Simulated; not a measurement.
# Mg2Ge, RPBE: a self-consistent calculation at fixed positions

Program: an electronic-structure code (development build), plane waves with its own PAW datasets. The cell is a known structure type with other elements put in, at an estimated volume. It was generated, and needn't be a real material.

## Input

Lengths are in Å, energies in eV and positions fractional. Keys for the starting density, mixing and convergence are left out.

```yaml
crystal:
  lattice:
    - [0.0, 3.274206, 3.274206]
    - [3.274206, 0.0, 3.274206]
    - [3.274206, 3.274206, 0.0]
  atoms:
    - { symbol: Mg, position: [0.25, 0.25, 0.25] }
    - { symbol: Mg, position: [0.75, 0.75, 0.75] }
    - { symbol: Ge, position: [0.0, 0.0, 0.0] }
kpoints:
  mp_grid: { grid: [5, 5, 5], shift: [0.0, 0.0, 0.0] }
magnetization:
  spin_polarized: false
scf:
  occupations: { method: methfessel_paxton, width: 0.0202 }
  lower_state_search: "off"
hamiltonian:
  pseudopotentials: { kind: paw }
  xc: rpbe
basis:
  ecutwfc: 420
```

## Result

- Free energy: -8154.6728 eV per cell, -2718.2243 eV per atom (its zero depends on the PAW datasets)
- Energy extrapolated to zero smearing: -8154.6728 eV per cell
- Valence electrons: 34
- k-points at the start of the run: 10
- Spin: not polarised

Electrons near each atom are the smooth valence density's integral over a sphere (radii in Å: Mg 1.40, Ge 1.40). The spheres may overlap, only waves up to 11 Å⁻¹ are summed, and the values aren't ionic charges.

| Atom | Electrons |
|---|---|
| Mg 1 | 8.83 |
| Mg 2 | 8.83 |
| Ge 3 | 13.03 |

Long-wave Fourier components of the smooth valence density, as its integral over the cell times exp(-iG·r), in electrons:

| h k l | d, Å | Re | Im |
|---|---|---|---|
| 0 0 1 | 3.781 | 11.0 | 0.00 |
| 0 1 0 | 3.781 | 11.0 | 0.00 |
| 1 0 0 | 3.781 | 11.0 | 0.00 |
| 1 1 1 | 3.781 | 11.0 | 0.00 |
| 0 1 1 | 3.274 | -4.42 | 0.00 |
| 1 0 1 | 3.274 | -4.42 | 0.00 |
| 1 1 0 | 3.274 | -4.42 | 0.00 |
| 0 1 -1 | 2.315 | 20.6 | 0.00 |
| 1 0 -1 | 2.315 | 20.6 | 0.00 |
| 1 1 2 | 2.315 | 20.6 | 0.00 |
| 1 2 1 | 2.315 | 20.6 | 0.00 |
| 1 -1 0 | 2.315 | 20.6 | 0.00 |
| 2 1 1 | 2.315 | 20.6 | 0.00 |
| 0 1 2 | 1.974 | 7.08 | 0.00 |

This state isn't known to be the ground state.
